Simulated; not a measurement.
# Hf2Cl4O8, a composed functional: a self-consistent calculation at fixed positions

Program: an electronic-structure code (development build), plane waves with its own PAW datasets. The cell is a known structure type with other elements put in, at an estimated volume. It was generated, and needn't be a real material.

## Input

Lengths are in Å, energies in eV and positions fractional. Keys for the starting density, mixing and convergence are left out.

```yaml
crystal:
  lattice:
    - [5.844175, 0.0, 0.0]
    - [2.922087, -6.231235, 0.0]
    - [0.0, 0.0, -5.843002]
  atoms:
    - { symbol: Hf, position: [0.25, 0.5, 0.75] }
    - { symbol: Hf, position: [0.75, 0.5, 0.25] }
    - { symbol: Cl, position: [0.5746, 0.8508, 0.75] }
    - { symbol: Cl, position: [0.9254, 0.1492, 0.75] }
    - { symbol: Cl, position: [0.4254, 0.1492, 0.25] }
    - { symbol: Cl, position: [0.0746, 0.8508, 0.25] }
    - { symbol: O, position: [0.489, 0.7106, 0.8995] }
    - { symbol: O, position: [0.011, 0.2894, 0.8995] }
    - { symbol: O, position: [0.6996, 0.2894, 0.6005] }
    - { symbol: O, position: [0.8004, 0.7106, 0.6005] }
    - { symbol: O, position: [0.511, 0.2894, 0.1005] }
    - { symbol: O, position: [0.989, 0.7106, 0.1005] }
    - { symbol: O, position: [0.3004, 0.7106, 0.3995] }
    - { symbol: O, position: [0.1996, 0.2894, 0.3995] }
kpoints:
  mp_grid: { grid: [4, 3, 3], shift: [0.0, 0.0, 0.5] }
magnetization:
  spin_polarized: false
scf:
  occupations: { method: fermi_dirac }
  lower_state_search: "off"
hamiltonian:
  pseudopotentials: { kind: paw }
  xc: { exchange: r2scan, correlation: pbe }
basis:
  ecutwfc: 500
```

## Result

- Free energy: -40324.7139 eV per cell, -2880.3367 eV per atom (its zero depends on the PAW datasets)
- Energy extrapolated to zero smearing: -40324.5772 eV per cell
- Valence electrons: 128
- k-points at the start of the run: 14
- Spin: not polarised

Electrons near each atom are the smooth valence density's integral over a sphere (radii in Å: Hf 1.40, Cl 1.28, O 0.95). The spheres may overlap, only waves up to 11 Å⁻¹ are summed, and the values aren't ionic charges.

| Atom | Electrons |
|---|---|
| Hf 1 | 23.52 |
| Hf 2 | 23.52 |
| Cl 3 | 7.67 |
| Cl 4 | 7.67 |
| Cl 5 | 7.67 |
| Cl 6 | 7.67 |
| O 7 | 5.85 |
| O 8 | 5.85 |
| O 9 | 5.85 |
| O 10 | 5.85 |
| O 11 | 5.85 |
| O 12 | 5.85 |
| O 13 | 5.85 |
| O 14 | 5.85 |

Long-wave Fourier components of the smooth valence density, as its integral over the cell times exp(-iG·r), in electrons:

| h k l | d, Å | Re | Im |
|---|---|---|---|
| 0 1 0 | 6.231 | -43.3 | 0.00 |
| 1 0 1 | 3.922 | 21.6 | 0.00 |
| 1 0 -1 | 3.922 | -21.6 | 0.00 |
| 1 1 1 | 3.922 | -21.6 | 0.00 |
| 1 1 -1 | 3.922 | 21.6 | 0.00 |
| 0 2 0 | 3.116 | -0.10 | 0.00 |
| 1 2 1 | 2.930 | 50.9 | 0.00 |
| 1 2 -1 | 2.930 | -50.9 | 0.00 |
| 1 -1 1 | 2.930 | -50.9 | 0.00 |
| 1 -1 -1 | 2.930 | 50.9 | 0.00 |
| 2 1 0 | 2.922 | 33.4 | 0.00 |
| 0 0 2 | 2.921 | -35.9 | 0.00 |
| 2 0 0 | 2.646 | -22.4 | 0.00 |
| 2 2 0 | 2.646 | -22.4 | 0.00 |

This state isn't known to be the ground state.
